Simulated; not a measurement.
# Mg4O4H4Na4, r2SCAN: a self-consistent calculation at fixed positions

Program: an electronic-structure code (development build), plane waves with its own PAW datasets. The cell is a known structure type with other elements put in, at an estimated volume. It was generated, and needn't be a real material.

## Input

Lengths are in Å, energies in eV and positions fractional. Keys for the starting density, mixing and convergence are left out.

```yaml
crystal:
  lattice:
    - [11.107615, 0.0, 0.0]
    - [0.0, 3.368831, 0.0]
    - [0.0, 0.0, 5.127317]
  atoms:
    - { symbol: Mg, position: [0.1322, 0.75, 0.5109] }
    - { symbol: Mg, position: [0.3678, 0.25, 0.0109] }
    - { symbol: Mg, position: [0.6322, 0.75, 0.9891] }
    - { symbol: Mg, position: [0.8678, 0.25, 0.4891] }
    - { symbol: O, position: [0.4517, 0.75, 0.7816] }
    - { symbol: O, position: [0.0483, 0.25, 0.2816] }
    - { symbol: O, position: [0.9517, 0.75, 0.7184] }
    - { symbol: O, position: [0.5483, 0.25, 0.2184] }
    - { symbol: H, position: [0.9247, 0.75, 0.916] }
    - { symbol: H, position: [0.5753, 0.25, 0.416] }
    - { symbol: H, position: [0.4247, 0.75, 0.584] }
    - { symbol: H, position: [0.0753, 0.25, 0.084] }
    - { symbol: Na, position: [0.2047, 0.25, 0.7473] }
    - { symbol: Na, position: [0.2953, 0.75, 0.2473] }
    - { symbol: Na, position: [0.7047, 0.25, 0.7527] }
    - { symbol: Na, position: [0.7953, 0.75, 0.2527] }
kpoints:
  mp_grid: { grid: [2, 5, 4], shift: [0.5, 0.5, 0.5] }
magnetization:
  spin_polarized: false
scf:
  occupations: { method: methfessel_paxton, width: 0.2921 }
  lower_state_search: "off"
hamiltonian:
  pseudopotentials: { kind: paw }
  xc: r2scan
basis:
  ecutwfc: 500
```

## Result

- Free energy: -15986.6517 eV per cell, -999.1657 eV per atom (its zero depends on the PAW datasets)
- Energy extrapolated to zero smearing: -15986.6429 eV per cell
- Valence electrons: 104
- k-points at the start of the run: 6
- Spin: not polarised

Electrons near each atom are the smooth valence density's integral over a sphere (radii in Å: Mg 1.40, O 0.95, H 0.66, Na 1.40). The spheres may overlap, only waves up to 11 Å⁻¹ are summed, and the values aren't ionic charges.

| Atom | Electrons |
|---|---|
| Mg 1 | 9.18 |
| Mg 2 | 9.18 |
| Mg 3 | 9.18 |
| Mg 4 | 9.18 |
| O 5 | 5.76 |
| O 6 | 5.76 |
| O 7 | 5.76 |
| O 8 | 5.76 |
| H 9 | 0.85 |
| H 10 | 0.85 |
| H 11 | 0.85 |
| H 12 | 0.85 |
| Na 13 | 8.75 |
| Na 14 | 8.75 |
| Na 15 | 8.75 |
| Na 16 | 8.75 |

Long-wave Fourier components of the smooth valence density, as its integral over the cell times exp(-iG·r), in electrons:

| h k l | d, Å | Re | Im |
|---|---|---|---|
| 2 0 0 | 5.554 | -10.4 | 0.00 |
| 1 0 1 | 4.655 | -24.2 | 0.00 |
| 1 0 -1 | 4.655 | -24.2 | 0.00 |
| 2 0 1 | 3.767 | 5.31 | 0.00 |
| 2 0 -1 | 3.767 | -5.31 | 0.00 |
| 3 0 1 | 3.002 | 20.9 | 0.00 |
| 3 0 -1 | 3.002 | 20.9 | 0.00 |
| 2 1 0 | 2.880 | 2.21 | 0.00 |
| 2 -1 0 | 2.880 | -2.21 | 0.00 |
| 0 1 1 | 2.816 | 5.26 | 0.00 |
| 0 1 -1 | 2.816 | -5.26 | 0.00 |
| 4 0 0 | 2.777 | -10.1 | 0.00 |
| 1 1 1 | 2.729 | -19.3 | 0.00 |
| 1 1 -1 | 2.729 | -19.3 | 0.00 |

This state isn't known to be the ground state.
